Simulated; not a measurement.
# V2F4, r2SCAN +U with spin-orbit coupling: a self-consistent calculation at fixed positions

Program: an electronic-structure code (development build), plane waves with its own PAW datasets. The cell is a known structure type with other elements put in, at an estimated volume. It was generated, and needn't be a real material.

## Input

Lengths are in Å, energies in eV and positions fractional. Keys for the starting density, mixing and convergence are left out.

```yaml
crystal:
  lattice:
    - [4.589238, 0.0, 0.0]
    - [0.0, 4.589238, 0.0]
    - [0.0, 0.0, 3.057443]
  atoms:
    - { symbol: V, position: [0.0, 0.0, 0.0], spin: 2, spin_axis: [-0.80032, 0.20487, 0.56349] }
    - { symbol: V, position: [0.5, 0.5, 0.5], spin: 2, spin_axis: [-0.80032, 0.20487, 0.56349] }
    - { symbol: F, position: [0.303, 0.303, 0.0] }
    - { symbol: F, position: [0.197, 0.803, 0.5] }
    - { symbol: F, position: [0.697, 0.697, 0.0] }
    - { symbol: F, position: [0.803, 0.197, 0.5] }
kpoints:
  mp_grid: { grid: [4, 4, 6], shift: [0.5, 0.5, 0.5] }
magnetization:
  noncollinear: true
  spin_orbit: true
scf:
  occupations: { method: fermi_dirac }
hamiltonian:
  pseudopotentials: { kind: paw_fr }
  xc: r2scan
  hubbard:
    projectors: all-electron-ortho-atomic
    sites: [{ species: V, l: d, u_eff: 6.34 }]
basis:
  ecutwfc: 500
```

## Result

- Free energy: -9074.0214 eV per cell, -1512.3369 eV per atom (its zero depends on the PAW datasets)
- Energy extrapolated to zero smearing: -9074.0214 eV per cell
- Valence electrons: 54
- k-points at the start of the run: 48
- Spin: spinor wavefunctions
- Total spin moment of the cell: about (-4.8, 1.2, 3.4) μB

Electrons near each atom are the smooth valence density's integral over a sphere (radii in Å: V 1.40, F 0.96). The spheres may overlap, only waves up to 11 Å⁻¹ are summed, and the values aren't ionic charges. The spin moments are the program's own, under a smooth weight round each atom that overlaps its neighbours', so an atom can show some of a neighbour's spin and they needn't add up to the total.

| Atom | Electrons | Spin moment (x, y, z), μB |
|---|---|---|
| V 1 | 12.80 | -1.99, 0.51, 1.40 |
| V 2 | 12.80 | -1.99, 0.51, 1.40 |
| F 3 | 6.88 | -0.34, 0.09, 0.24 |
| F 4 | 6.88 | -0.34, 0.09, 0.24 |
| F 5 | 6.88 | -0.34, 0.09, 0.24 |
| F 6 | 6.88 | -0.34, 0.09, 0.24 |

Eigenvalues of the Hubbard occupation matrices (spin and orbital together):

- V 1 3d: 0.03 0.03 0.03 0.09 0.09 0.10 0.11 1.00 1.00 1.00
- V 2 3d: 0.03 0.03 0.03 0.09 0.09 0.10 0.11 1.00 1.00 1.00

Long-wave Fourier components of the smooth valence density, as its integral over the cell times exp(-iG·r), in electrons:

| h k l | d, Å | Re | Im |
|---|---|---|---|
| 1 1 0 | 3.245 | 20.0 | 0.00 |
| 1 -1 0 | 3.245 | 20.0 | 0.00 |
| 0 1 1 | 2.545 | 8.37 | 0.00 |
| 0 1 -1 | 2.545 | 8.37 | 0.00 |
| 1 0 1 | 2.545 | 8.37 | 0.00 |
| 1 0 -1 | 2.545 | 8.37 | 0.00 |
| 0 2 0 | 2.295 | -0.85 | 0.00 |
| 2 0 0 | 2.295 | -0.85 | 0.00 |
| 1 1 1 | 2.225 | -16.0 | 0.00 |
| 1 1 -1 | 2.225 | -16.0 | 0.00 |
| 1 -1 1 | 2.225 | 16.0 | 0.00 |
| 1 -1 -1 | 2.225 | 16.0 | 0.00 |
| 1 2 0 | 2.052 | 9.69 | 0.00 |
| 1 -2 0 | 2.052 | -9.69 | 0.00 |

This state isn't known to be the ground state.
